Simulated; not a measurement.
# In3Ca4Se4, revPBE: a self-consistent calculation at fixed positions

Program: an electronic-structure code (development build), plane waves with its own PAW datasets. The cell is a crystal's, with a point defect. It was generated, and needn't be a real material.

## Input

Lengths are in Å, energies in eV and positions fractional. Keys for the starting density, mixing and convergence are left out.

```yaml
crystal:
  lattice:
    - [6.349379, 0.004644, 0.006122]
    - [0.004644, 6.324889, 0.007032]
    - [0.006122, 0.007032, 6.32576]
  atoms:
    - { symbol: In, position: [0.981692, 0.988741, 0.021624] }
    - { symbol: In, position: [0.513803, 0.991315, 0.461038] }
    - { symbol: In, position: [0.016797, 0.489039, 0.532184] }
    - { symbol: Ca, position: [0.64556, 0.625352, 0.645574] }
    - { symbol: Ca, position: [0.842943, 0.362521, 0.124234] }
    - { symbol: Ca, position: [0.117655, 0.892595, 0.360889] }
    - { symbol: Ca, position: [0.370854, 0.133343, 0.870853] }
    - { symbol: Se, position: [0.376235, 0.394276, 0.384986] }
    - { symbol: Se, position: [0.132835, 0.618163, 0.907041] }
    - { symbol: Se, position: [0.864438, 0.115863, 0.657018] }
    - { symbol: Se, position: [0.630103, 0.868312, 0.125122] }
kpoints:
  mp_grid: { grid: [3, 3, 3], shift: [0.5, 0.0, 0.0] }
magnetization:
  spin_polarized: false
scf:
  occupations: { method: cold, width: 0.0142 }
  lower_state_search: "off"
hamiltonian:
  pseudopotentials: { kind: paw }
  xc: revpbe
basis:
  ecutwfc: 420
```

## Result

- Free energy: -45985.2658 eV per cell, -4180.4787 eV per atom (its zero depends on the PAW datasets)
- Energy extrapolated to zero smearing: -45985.2656 eV per cell
- Valence electrons: 143
- k-points at the start of the run: 14
- Spin: not polarised

Electrons near each atom are the smooth valence density's integral over a sphere (radii in Å: In 1.40, Ca 1.40, Se 1.40). The spheres may overlap, only waves up to 11 Å⁻¹ are summed, and the values aren't ionic charges.

| Atom | Electrons |
|---|---|
| In 1 | 12.04 |
| In 2 | 11.88 |
| In 3 | 11.81 |
| Ca 4 | 8.62 |
| Ca 5 | 8.59 |
| Ca 6 | 8.79 |
| Ca 7 | 8.51 |
| Se 8 | 15.10 |
| Se 9 | 15.09 |
| Se 10 | 15.18 |
| Se 11 | 15.28 |

Long-wave Fourier components of the smooth valence density, as its integral over the cell times exp(-iG·r), in electrons:

| h k l | d, Å | Re | Im |
|---|---|---|---|
| 1 0 0 | 6.349 | 10.1 | 3.48 |
| 0 0 1 | 6.326 | -6.09 | -1.40 |
| 0 1 0 | 6.325 | 10.5 | 1.13 |
| 1 0 1 | 4.486 | 9.72 | 15.2 |
| 1 1 0 | 4.484 | -7.25 | 15.7 |
| 1 -1 0 | 4.478 | -7.06 | 16.3 |
| 0 1 1 | 4.478 | 13.5 | 8.41 |
| 1 0 -1 | 4.477 | 13.6 | -11.9 |
| 0 1 -1 | 4.468 | 6.19 | 16.1 |
| 1 1 1 | 3.663 | 2.96 | 6.42 |
| 1 -1 -1 | 3.655 | -0.36 | 6.44 |
| 1 -1 1 | 3.654 | -2.94 | -8.02 |
| 1 1 -1 | 3.653 | 2.20 | -4.22 |
| 2 0 0 | 3.175 | 16.8 | -1.41 |

This state isn't known to be the ground state.
